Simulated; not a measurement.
# PdMg, PBE: a self-consistent calculation at fixed positions

Program: an electronic-structure code (development build), plane waves with its own PAW datasets. The cell is strained, with displaced atoms. It was generated, and needn't be a real material.

## Input

Lengths are in Å, energies in eV and positions fractional. Keys for the starting density, mixing and convergence are left out.

```yaml
crystal:
  lattice:
    - [3.122172, -0.007182, 0.031228]
    - [-0.007182, 3.16582, -0.02382]
    - [0.031228, -0.02382, 3.182352]
  atoms:
    - { symbol: Pd, position: [0.517631, 0.502878, 0.448538] }
    - { symbol: Mg, position: [0.038439, 0.073507, 0.969403] }
kpoints:
  mp_grid: { grid: [6, 6, 6], shift: [0.0, 0.5, 0.5] }
magnetization:
  spin_polarized: false
scf:
  occupations: { method: fermi_dirac }
  lower_state_search: "off"
hamiltonian:
  pseudopotentials: { kind: paw }
  xc: pbe
basis:
  ecutwfc: 420
```

## Result

- Free energy: -8897.9628 eV per cell, -4448.9814 eV per atom (its zero depends on the PAW datasets)
- Energy extrapolated to zero smearing: -8897.9492 eV per cell
- Valence electrons: 28
- k-points at the start of the run: 108
- Spin: not polarised

Electrons near each atom are the smooth valence density's integral over a sphere (radii in Å: Pd 1.40, Mg 1.40). The spheres may overlap, only waves up to 11 Å⁻¹ are summed, and the values aren't ionic charges.

| Atom | Electrons |
|---|---|
| Pd 1 | 17.33 |
| Mg 2 | 9.29 |

Long-wave Fourier components of the smooth valence density, as its integral over the cell times exp(-iG·r), in electrons:

| h k l | d, Å | Re | Im |
|---|---|---|---|
| 0 0 1 | 3.182 | -4.40 | -2.50 |
| 0 1 0 | 3.166 | -5.64 | -3.07 |
| 1 0 0 | 3.122 | -4.92 | -0.41 |
| 0 1 -1 | 2.261 | 13.1 | -6.68 |
| 1 0 1 | 2.251 | 14.6 | 1.53 |
| 1 -1 0 | 2.228 | 14.5 | 0.54 |
| 0 1 1 | 2.228 | 14.1 | 0.95 |
| 1 1 0 | 2.218 | 13.1 | -5.03 |
| 1 0 -1 | 2.207 | 13.2 | -6.11 |
| 1 -1 1 | 1.846 | -1.32 | 0.70 |
| 1 1 1 | 1.823 | -1.51 | -3.87 |
| 1 1 -1 | 1.816 | -2.30 | -1.45 |
| 1 -1 -1 | 1.804 | -0.34 | 2.67 |
| 0 0 2 | 1.591 | 8.37 | 4.75 |

This state isn't known to be the ground state.
